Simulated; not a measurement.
# ReCaBa2O6, PBEsol +U: a self-consistent calculation at fixed positions

Program: an electronic-structure code (development build), plane waves with its own PAW datasets. The cell is a known structure type with other elements put in, at an estimated volume. It was generated, and needn't be a real material.

## Input

Lengths are in Å, energies in eV and positions fractional. Keys for the starting density, mixing and convergence are left out.

```yaml
crystal:
  lattice:
    - [0.0, 4.15324951, 4.15324951]
    - [4.15324951, 0.0, 4.15324951]
    - [4.15324951, 4.15324951, 0.0]
  atoms:
    - { symbol: Re, position: [0.0, 0.0, 0.0], spin: 2.0 }
    - { symbol: Ca, position: [0.5, 0.5, 0.5] }
    - { symbol: Ba, position: [0.25, 0.25, 0.25] }
    - { symbol: Ba, position: [0.75, 0.75, 0.75] }
    - { symbol: O, position: [0.774483871, 0.225516129, 0.225516129] }
    - { symbol: O, position: [0.225516129, 0.774483871, 0.774483871] }
    - { symbol: O, position: [0.225516129, 0.774483871, 0.225516129] }
    - { symbol: O, position: [0.774483871, 0.225516129, 0.774483871] }
    - { symbol: O, position: [0.225516129, 0.225516129, 0.774483871] }
    - { symbol: O, position: [0.774483871, 0.774483871, 0.225516129] }
kpoints:
  mp_grid: { grid: [4, 4, 4], shift: [0.0, 0.0, 0.0] }
magnetization:
  spin_polarized: true
scf:
  occupations: { method: fermi_dirac }
hamiltonian:
  pseudopotentials: { kind: paw }
  xc: pbesol
  hubbard:
    sites: [{ species: Re, l: d, u_eff: 3.82 }]
    projectors: all-electron-ortho-atomic
basis:
  ecutwfc: 420
```

## Result

- Free energy: -27627.4888 eV per cell, -2762.7489 eV per atom (its zero depends on the PAW datasets)
- Energy extrapolated to zero smearing: -27627.4735 eV per cell
- Valence electrons: 81
- k-points at the start of the run: 36 (the crystal's symmetry wasn't imposed)
- Spin: collinear
- Total spin moment of the cell: about 1.0 μB

Electrons near each atom are the smooth valence density's integral over a sphere (radii in Å: Re 1.40, Ca 1.40, Ba 1.40, O 0.95). The spheres may overlap, only waves up to 11 Å⁻¹ are summed, and the values aren't ionic charges. The spin moments are the program's own, from other spheres that don't overlap.

| Atom | Electrons | Spin moment, μB |
|---|---|---|
| Re 1 | 15.22 | 0.42 |
| Ca 2 | 8.83 | 0.01 |
| Ba 3 | 7.36 | 0.01 |
| Ba 4 | 7.36 | 0.01 |
| O 5 | 5.74 | 0.01 |
| O 6 | 5.74 | 0.01 |
| O 7 | 5.74 | 0.01 |
| O 8 | 5.74 | 0.01 |
| O 9 | 5.74 | 0.01 |
| O 10 | 5.74 | 0.01 |

Eigenvalues of the Hubbard occupation matrices (spin up; spin down):

- Re 1 5d: 0.44 0.44 0.48 0.48 0.90; 0.35 0.39 0.39 0.43 0.43

Long-wave Fourier components of the smooth valence density, as the integral over the cell of the density times exp(-iG·r), in electrons:

| h k l | d, Å | Re | Im |
|---|---|---|---|
| 0 0 1 | 4.796 | 8.65 | 0.00 |
| 0 1 0 | 4.796 | 8.64 | 0.00 |
| 1 0 0 | 4.796 | 8.65 | 0.00 |
| 1 1 1 | 4.796 | 8.65 | 0.00 |
| 0 1 1 | 4.153 | 17.6 | 0.00 |
| 1 0 1 | 4.153 | 17.6 | 0.00 |
| 1 1 0 | 4.153 | 17.6 | 0.00 |
| 0 1 -1 | 2.937 | 11.8 | 0.00 |
| 1 0 -1 | 2.937 | 11.9 | 0.00 |
| 1 1 2 | 2.937 | 11.9 | 0.00 |
| 1 2 1 | 2.937 | 11.8 | 0.00 |
| 1 -1 0 | 2.937 | 11.8 | 0.00 |
| 2 1 1 | 2.937 | 11.9 | 0.00 |
| 0 1 2 | 2.505 | 0.61 | 0.00 |

This state isn't known to be the ground state.
